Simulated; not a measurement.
# F4Sn, a composed functional: a self-consistent calculation at fixed positions

Program: an electronic-structure code (development build), plane waves with its own PAW datasets. The cell is a known structure type with other elements put in, then strained and with its atoms displaced. It was generated, and needn't be a real material.

## Input

Lengths are in Å, energies in eV and positions fractional. Keys for the starting density, mixing and convergence are left out.

```yaml
crystal:
  lattice:
    - [-2.952626, 2.88202, 2.9687]
    - [2.876401, -2.878196, 2.888652]
    - [2.985102, 2.910673, -2.964876]
  atoms:
    - { symbol: F, position: [0.339789, 0.331685, 0.353276] }
    - { symbol: F, position: [0.645135, 0.007701, 0.984644] }
    - { symbol: F, position: [0.97745, 0.992864, 0.630885] }
    - { symbol: F, position: [0.009968, 0.644907, 0.996098] }
    - { symbol: Sn, position: [0.995353, 0.996549, 0.985206] }
kpoints:
  mp_grid: { grid: [5, 5, 4], shift: [0.0, 0.0, 0.0] }
magnetization:
  spin_polarized: false
scf:
  occupations: { method: cold, width: 0.082 }
  lower_state_search: "off"
hamiltonian:
  pseudopotentials: { kind: paw }
  xc: { exchange: r2scan, correlation: pbe }
basis:
  ecutwfc: 500
```

## Result

- Free energy: -9277.2152 eV per cell, -1855.4430 eV per atom (its zero depends on the PAW datasets)
- Energy extrapolated to zero smearing: -9277.2152 eV per cell
- Valence electrons: 42
- k-points at the start of the run: 51
- Spin: not polarised

Electrons near each atom are the smooth valence density's integral over a sphere (radii in Å: F 0.96, Sn 1.40). The spheres may overlap, only waves up to 11 Å⁻¹ are summed, and the values aren't ionic charges.

| Atom | Electrons |
|---|---|
| F 1 | 6.85 |
| F 2 | 6.83 |
| F 3 | 6.84 |
| F 4 | 6.83 |
| Sn 5 | 13.93 |

Long-wave Fourier components of the smooth valence density, as its integral over the cell times exp(-iG·r), in electrons:

| h k l | d, Å | Re | Im |
|---|---|---|---|
| 1 0 -1 | 4.197 | 15.4 | -0.47 |
| 0 0 1 | 4.143 | 14.2 | 1.26 |
| 1 0 0 | 4.121 | 15.0 | 0.44 |
| 0 1 -1 | 4.115 | 14.3 | -0.48 |
| 1 -1 0 | 4.097 | 13.9 | 0.43 |
| 0 1 0 | 4.089 | 15.3 | -0.32 |
| 1 -1 -1 | 2.930 | -5.28 | -0.03 |
| 1 1 -1 | 2.928 | -2.82 | -0.57 |
| 1 -1 1 | 2.896 | -7.10 | -0.15 |
| 1 0 -2 | 2.417 | 5.00 | 11.1 |
| 1 1 -2 | 2.411 | 5.65 | 13.3 |
| 2 0 -1 | 2.404 | 5.42 | -14.0 |
| 2 -1 -1 | 2.400 | 4.21 | -12.3 |
| 0 1 -2 | 2.392 | 4.50 | 9.92 |

This state isn't known to be the ground state.
